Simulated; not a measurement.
# Mn2Na2Sb2, PBE: a self-consistent calculation at fixed positions

Program: an electronic-structure code (development build), plane waves with its own PAW datasets. The cell is a known structure type with other elements put in, at an estimated volume. It was generated, and needn't be a real material.

## Input

Lengths are in Å, energies in eV and positions fractional. Keys for the starting density, mixing and convergence are left out.

```yaml
crystal:
  lattice:
    - [4.545445, 0.0, 0.0]
    - [0.0, 4.545445, 0.0]
    - [0.0, 0.0, 7.4634]
  atoms:
    - { symbol: Mn, position: [0.0, 0.0, 0.0], spin: 4.5, spin_axis: [0.0, 0.0, 1.0] }
    - { symbol: Mn, position: [0.5, 0.5, 0.0], spin: -4.5, spin_axis: [0.0, 0.0, 1.0] }
    - { symbol: Na, position: [0.5, 0.0, 0.63839] }
    - { symbol: Na, position: [0.0, 0.5, 0.36161] }
    - { symbol: Sb, position: [0.5, 0.0, 0.22429] }
    - { symbol: Sb, position: [0.0, 0.5, 0.77571] }
kpoints:
  mp_grid: { grid: [4, 4, 3], shift: [0.5, 0.5, 0.5] }
magnetization:
  noncollinear: true
  spin_orbit: false
scf:
  occupations: { method: fermi_dirac }
hamiltonian:
  pseudopotentials: { kind: paw }
  xc: pbe
basis:
  ecutwfc: 420
```

## Result

- Free energy: -23740.7770 eV per cell, -3956.7962 eV per atom (its zero depends on the PAW datasets)
- Energy extrapolated to zero smearing: -23740.7724 eV per cell
- Valence electrons: 78
- k-points at the start of the run: 6
- Spin: spinor wavefunctions
- Total spin moment of the cell: about (0.0, 0.0, 0.0) μB

Electrons near each atom are the smooth valence density's integral over a sphere (radii in Å: Mn 1.40, Na 1.40, Sb 1.40). The spheres may overlap, only waves up to 11 Å⁻¹ are summed, and the values aren't ionic charges. The spin moments are the program's own, under a smooth weight round each atom that overlaps its neighbours', so an atom can show some of a neighbour's spin and they needn't add up to the total.

| Atom | Electrons | Spin moment (x, y, z), μB |
|---|---|---|
| Mn 1 | 13.98 | 0.00, 0.00, 3.67 |
| Mn 2 | 13.98 | 0.00, 0.00, -3.67 |
| Na 3 | 8.24 | 0.00, 0.00, 0.00 |
| Na 4 | 8.24 | 0.00, 0.00, 0.00 |
| Sb 5 | 13.21 | 0.00, 0.00, 0.00 |
| Sb 6 | 13.21 | 0.00, 0.00, 0.00 |

Long-wave Fourier components of the smooth valence density, as its integral over the cell times exp(-iG·r), in electrons:

| h k l | d, Å | Re | Im |
|---|---|---|---|
| 0 0 1 | 7.463 | 21.5 | 0.00 |
| 0 1 1 | 3.882 | 0.00 | -10.1 |
| 0 1 -1 | 3.882 | 0.00 | 10.1 |
| 1 0 1 | 3.882 | 0.00 | 10.1 |
| 1 0 -1 | 3.882 | 0.00 | -10.1 |
| 0 0 2 | 3.732 | 0.85 | 0.00 |
| 1 1 0 | 3.214 | -11.0 | 0.00 |
| 1 -1 0 | 3.214 | -11.0 | 0.00 |
| 1 1 1 | 2.952 | 26.2 | 0.00 |
| 1 1 -1 | 2.952 | 26.2 | 0.00 |
| 1 -1 1 | 2.952 | 26.2 | 0.00 |
| 1 -1 -1 | 2.952 | 26.2 | 0.00 |
| 0 1 2 | 2.884 | 0.00 | -18.3 |
| 0 1 -2 | 2.884 | 0.00 | 18.3 |

This state isn't known to be the ground state.
